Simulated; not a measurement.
# HSr2O6Co, BLYP: a self-consistent calculation at fixed positions

Program: an electronic-structure code (development build), plane waves with its own PAW datasets. The cell is a known structure type with other elements put in, at an estimated volume. It was generated, and needn't be a real material.

## Input

Lengths are in Å, energies in eV and positions fractional. Keys for the starting density, mixing and convergence are left out.

```yaml
crystal:
  lattice:
    - [0.0, 3.841025, 3.841025]
    - [3.841025, 0.0, 3.841025]
    - [3.841025, 3.841025, 0.0]
  atoms:
    - { symbol: H, position: [0.0, 0.0, 0.0] }
    - { symbol: Sr, position: [0.25, 0.25, 0.25] }
    - { symbol: Sr, position: [0.75, 0.75, 0.75] }
    - { symbol: O, position: [0.75, 0.25, 0.25] }
    - { symbol: O, position: [0.25, 0.75, 0.25] }
    - { symbol: O, position: [0.25, 0.75, 0.75] }
    - { symbol: O, position: [0.75, 0.25, 0.75] }
    - { symbol: O, position: [0.25, 0.25, 0.75] }
    - { symbol: O, position: [0.75, 0.75, 0.25] }
    - { symbol: Co, position: [0.5, 0.5, 0.5] }
kpoints:
  mp_grid: { grid: [4, 4, 4], shift: [0.0, 0.0, 0.0] }
magnetization:
  spin_polarized: false
scf:
  occupations: { method: fermi_dirac, width: 0.0744 }
  lower_state_search: "off"
hamiltonian:
  pseudopotentials: { kind: paw }
  xc: blyp
basis:
  ecutwfc: 420
```

## Result

- Free energy: -15676.1545 eV per cell, -1567.6155 eV per atom (its zero depends on the PAW datasets)
- Energy extrapolated to zero smearing: -15676.0212 eV per cell
- Valence electrons: 74
- k-points at the start of the run: 8
- Spin: not polarised

Electrons near each atom are the smooth valence density's integral over a sphere (radii in Å: H 0.66, Sr 1.40, O 0.95, Co 1.39). The spheres may overlap, only waves up to 11 Å⁻¹ are summed, and the values aren't ionic charges.

| Atom | Electrons |
|---|---|
| H 1 | 0.31 |
| Sr 2 | 8.03 |
| Sr 3 | 8.03 |
| O 4 | 5.51 |
| O 5 | 5.51 |
| O 6 | 5.51 |
| O 7 | 5.51 |
| O 8 | 5.51 |
| O 9 | 5.51 |
| Co 10 | 17.72 |

Long-wave Fourier components of the smooth valence density, as its integral over the cell times exp(-iG·r), in electrons:

| h k l | d, Å | Re | Im |
|---|---|---|---|
| 0 0 1 | 4.435 | -13.7 | 0.00 |
| 0 1 0 | 4.435 | -13.7 | 0.00 |
| 1 0 0 | 4.435 | -13.7 | 0.00 |
| 1 1 1 | 4.435 | -13.7 | 0.00 |
| 0 1 1 | 3.841 | 12.4 | 0.00 |
| 1 0 1 | 3.841 | 12.4 | 0.00 |
| 1 1 0 | 3.841 | 12.4 | 0.00 |
| 0 1 -1 | 2.716 | 12.0 | 0.00 |
| 1 0 -1 | 2.716 | 12.0 | 0.00 |
| 1 1 2 | 2.716 | 12.0 | 0.00 |
| 1 2 1 | 2.716 | 12.0 | 0.00 |
| 1 -1 0 | 2.716 | 12.0 | 0.00 |
| 2 1 1 | 2.716 | 12.0 | 0.00 |
| 0 1 2 | 2.316 | -10.4 | 0.00 |

This state isn't known to be the ground state.
